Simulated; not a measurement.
# H3LiEu, PBE with spin-orbit coupling: a self-consistent calculation at fixed positions

Program: an electronic-structure code (development build), plane waves with its own PAW datasets. The cell matches entry 1521435 of the Crystallography Open Database, at 1.049 times its volume per atom.

## Input

Lengths are in Å, energies in eV and positions fractional. Keys for the starting density, mixing and convergence are left out.

```yaml
crystal:
  lattice:
    - [3.848916, 0.0, 0.0]
    - [0.0, 3.848916, 0.0]
    - [0.0, 0.0, 3.848916]
  atoms:
    - { symbol: H, position: [0.5, 0.0, 0.0] }
    - { symbol: H, position: [0.0, 0.5, 0.0] }
    - { symbol: H, position: [0.0, 0.0, 0.5] }
    - { symbol: Li, position: [0.0, 0.0, 0.0] }
    - { symbol: Eu, position: [0.5, 0.5, 0.5], spin: 7, spin_axis: [0.10656, -0.01489, 0.99419] }
kpoints:
  mp_grid: { grid: [5, 5, 5], shift: [0.0, 0.0, 0.0] }
magnetization:
  noncollinear: true
  spin_orbit: true
scf:
  occupations: { method: fermi_dirac, width: 0.0984 }
hamiltonian:
  pseudopotentials: { kind: paw_fr }
  xc: pbe
basis:
  ecutwfc: 420
```

## Result

- Free energy: -9030.5781 eV per cell, -1806.1156 eV per atom (its zero depends on the PAW datasets)
- Energy extrapolated to zero smearing: -9030.5588 eV per cell
- Valence electrons: 23
- k-points at the start of the run: 63
- Spin: spinor wavefunctions
- Total spin moment of the cell: about (0.7, -0.1, 6.9) μB

Electrons near each atom are the smooth valence density's integral over a sphere (radii in Å: H 0.66, Li 1.40, Eu 1.40). The spheres may overlap, only waves up to 11 Å⁻¹ are summed, and the values aren't ionic charges. The spin moments are the program's own, under a smooth weight round each atom that overlaps its neighbours', so an atom can show some of a neighbour's spin and they needn't add up to the total.

| Atom | Electrons | Spin moment (x, y, z), μB |
|---|---|---|
| H 1 | 0.63 | 0.00, 0.00, 0.03 |
| H 2 | 0.63 | 0.00, 0.00, 0.03 |
| H 3 | 0.63 | 0.00, 0.00, 0.03 |
| Li 4 | 3.04 | 0.00, 0.00, 0.00 |
| Eu 5 | 14.74 | 0.68, -0.10, 6.38 |

Long-wave Fourier components of the smooth valence density, as its integral over the cell times exp(-iG·r), in electrons:

| h k l | d, Å | Re | Im |
|---|---|---|---|
| 0 0 1 | 3.849 | -8.65 | 0.00 |
| 0 1 0 | 3.849 | -8.65 | 0.00 |
| 1 0 0 | 3.849 | -8.65 | 0.00 |
| 0 1 1 | 2.722 | 9.99 | 0.00 |
| 0 1 -1 | 2.722 | 9.99 | 0.00 |
| 1 0 1 | 2.722 | 9.99 | 0.00 |
| 1 0 -1 | 2.722 | 9.99 | 0.00 |
| 1 1 0 | 2.722 | 9.99 | 0.00 |
| 1 -1 0 | 2.722 | 9.99 | 0.00 |
| 1 1 1 | 2.222 | -7.15 | 0.00 |
| 1 1 -1 | 2.222 | -7.15 | 0.00 |
| 1 -1 1 | 2.222 | -7.15 | 0.00 |
| 1 -1 -1 | 2.222 | -7.15 | 0.00 |
| 0 0 2 | 1.925 | 8.43 | 0.00 |

This state isn't known to be the ground state.
